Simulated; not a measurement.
# Cl4Si2H8C2B, r2SCAN: a self-consistent calculation at fixed positions

Program: an electronic-structure code (development build), plane waves with its own PAW datasets. The cell is a crystal's, with a point defect. It was generated, and needn't be a real material.

## Input

Lengths are in Å, energies in eV and positions fractional. Keys for the starting density, mixing and convergence are left out.

```yaml
crystal:
  lattice:
    - [6.065358, 0.009629, -0.034415]
    - [-2.916629, 5.839974, 0.027645]
    - [-0.930809, -2.680182, 7.811999]
  atoms:
    - { symbol: Cl, position: [0.942258, 0.829287, 0.157348] }
    - { symbol: Cl, position: [0.030158, 0.165747, 0.834861] }
    - { symbol: Cl, position: [0.460187, 0.684288, 0.344312] }
    - { symbol: Cl, position: [0.518569, 0.309099, 0.645527] }
    - { symbol: Si, position: [0.804889, 0.634212, 0.305521] }
    - { symbol: Si, position: [0.217642, 0.360933, 0.678069] }
    - { symbol: H, position: [0.945574, 0.72223, 0.467688] }
    - { symbol: H, position: [0.077387, 0.297039, 0.541683] }
    - { symbol: C, position: [0.679762, 0.301877, 0.199339] }
    - { symbol: C, position: [0.332499, 0.692793, 0.801732] }
    - { symbol: H, position: [0.562689, 0.257759, 0.067144] }
    - { symbol: H, position: [0.431424, 0.763476, 0.936487] }
    - { symbol: H, position: [0.578476, 0.178854, 0.256926] }
    - { symbol: H, position: [0.437981, 0.818861, 0.72913] }
    - { symbol: H, position: [0.855682, 0.283488, 0.174275] }
    - { symbol: H, position: [0.169637, 0.709234, 0.831013] }
    - { symbol: B, position: [0.940747, 0.662396, 0.646081] }
kpoints:
  mp_grid: { grid: [4, 3, 3], shift: [0.5, 0.5, 0.0] }
magnetization:
  spin_polarized: false
scf:
  occupations: { method: fermi_dirac }
  lower_state_search: "off"
hamiltonian:
  pseudopotentials: { kind: paw }
  xc: r2scan
total_charge: -1
basis:
  ecutwfc: 500
```

## Result

- Free energy: -6396.3398 eV per cell, -376.2553 eV per atom (its zero depends on the PAW datasets)
- Energy extrapolated to zero smearing: -6396.2816 eV per cell
- Valence electrons: 56
- k-points at the start of the run: 18
- Spin: not polarised

Electrons near each atom are the smooth valence density's integral over a sphere (radii in Å: Cl 1.28, Si 1.40, H 0.66, C 1.06, B 1.15). The spheres may overlap, only waves up to 11 Å⁻¹ are summed, and the values aren't ionic charges.

| Atom | Electrons |
|---|---|
| Cl 1 | 6.39 |
| Cl 2 | 6.30 |
| Cl 3 | 6.23 |
| Cl 4 | 6.35 |
| Si 5 | 4.34 |
| Si 6 | 4.52 |
| H 7 | 0.84 |
| H 8 | 0.94 |
| C 9 | 4.48 |
| C 10 | 4.47 |
| H 11 | 0.82 |
| H 12 | 0.88 |
| H 13 | 0.94 |
| H 14 | 0.80 |
| H 15 | 0.78 |
| H 16 | 0.88 |
| B 17 | 2.24 |

Long-wave Fourier components of the smooth valence density, as its integral over the cell times exp(-iG·r), in electrons:

| h k l | d, Å | Re | Im |
|---|---|---|---|
| 0 0 1 | 7.812 | -2.05 | 2.04 |
| 0 1 0 | 5.532 | -5.87 | 2.02 |
| 0 1 -1 | 5.413 | -2.39 | -0.05 |
| 1 -1 0 | 5.329 | 4.75 | -1.29 |
| 1 0 0 | 5.251 | -0.30 | 0.95 |
| 1 0 -1 | 4.987 | -5.78 | -0.95 |
| 1 -1 1 | 4.512 | -6.42 | 1.83 |
| 1 -1 -1 | 4.300 | 4.42 | 1.20 |
| 0 1 1 | 3.953 | 12.5 | -0.75 |
| 1 0 1 | 3.919 | 15.9 | 1.99 |
| 0 0 2 | 3.906 | -14.5 | -2.46 |
| 0 1 -2 | 3.825 | 8.97 | -1.65 |
| 1 0 -2 | 3.606 | -4.73 | 0.71 |
| 1 1 -1 | 3.303 | 2.28 | 0.04 |

This state isn't known to be the ground state.
